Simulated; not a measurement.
# As2Fe2Se6, PBE: a self-consistent calculation at fixed positions

Program: an electronic-structure code (development build), plane waves with its own PAW datasets. The cell is a known structure type with other elements put in, at an estimated volume. It was generated, and needn't be a real material.

## Input

Lengths are in Å, energies in eV and positions fractional. Keys for the starting density, mixing and convergence are left out.

```yaml
crystal:
  lattice:
    - [6.413996, 0.0, 0.0]
    - [-3.206998, 1.851561, 6.756963]
    - [3.206998, -5.554684, 0.0]
  atoms:
    - { symbol: As, position: [0.5569, 0.6707, 0.5569] }
    - { symbol: Fe, position: [0.8313, 0.4939, 0.8313], spin: 4.0 }
    - { symbol: Fe, position: [0.1658, 0.4974, 0.1658], spin: 4.0 }
    - { symbol: Se, position: [0.5697, 0.7438, 0.9418] }
    - { symbol: Se, position: [0.9418, 0.7438, 0.2323] }
    - { symbol: Se, position: [0.2323, 0.7438, 0.5697] }
    - { symbol: As, position: [0.4437, 0.3311, 0.4437] }
    - { symbol: Se, position: [0.4115, 0.24, 0.083] }
    - { symbol: Se, position: [0.083, 0.24, 0.7455] }
    - { symbol: Se, position: [0.7455, 0.24, 0.4115] }
kpoints:
  mp_grid: { grid: [4, 3, 4], shift: [0.0, 0.5, 0.0] }
magnetization:
  spin_polarized: true
scf:
  occupations: { method: fermi_dirac }
hamiltonian:
  pseudopotentials: { kind: paw }
  xc: pbe
basis:
  ecutwfc: 420
```

## Result

- Free energy: -51487.1384 eV per cell, -5148.7138 eV per atom (its zero depends on the PAW datasets)
- Energy extrapolated to zero smearing: -51487.0436 eV per cell
- Valence electrons: 158
- k-points at the start of the run: 26
- Spin: collinear
- Total spin moment of the cell: about 7.8 μB

Electrons near each atom are the smooth valence density's integral over a sphere (radii in Å: As 1.40, Fe 1.40, Se 1.40). The spheres may overlap, only waves up to 11 Å⁻¹ are summed, and the values aren't ionic charges. The spin moments are the program's own, from other spheres that don't overlap.

| Atom | Electrons | Spin moment, μB |
|---|---|---|
| As 1 | 14.40 | 0.00 |
| Fe 2 | 15.00 | 3.41 |
| Fe 3 | 15.11 | 3.36 |
| Se 4 | 15.01 | 0.08 |
| Se 5 | 15.01 | 0.08 |
| Se 6 | 15.01 | 0.08 |
| As 7 | 14.74 | 0.00 |
| Se 8 | 15.11 | 0.08 |
| Se 9 | 15.11 | 0.08 |
| Se 10 | 15.11 | 0.08 |

Long-wave Fourier components of the smooth valence density, as its integral over the cell times exp(-iG·r), in electrons:

| h k l | d, Å | Re | Im |
|---|---|---|---|
| 0 1 0 | 6.757 | -41.5 | -0.70 |
| 0 0 1 | 5.357 | -8.27 | -3.16 |
| 1 0 0 | 5.357 | -8.27 | -3.16 |
| 1 -1 1 | 5.357 | -8.27 | 3.16 |
| 0 1 -1 | 4.871 | 2.39 | 1.63 |
| 1 0 1 | 4.871 | 2.39 | 1.63 |
| 1 -1 0 | 4.871 | 2.39 | -1.63 |
| 0 1 1 | 3.744 | -6.69 | 1.47 |
| 1 1 0 | 3.744 | -6.69 | 1.47 |
| 1 -2 1 | 3.744 | -6.69 | -1.47 |
| 0 2 0 | 3.378 | -56.6 | -5.66 |
| 0 2 -1 | 3.275 | 15.3 | -2.29 |
| 1 1 1 | 3.275 | 15.3 | -2.29 |
| 1 -2 0 | 3.275 | 15.3 | 2.29 |

This state isn't known to be the ground state.
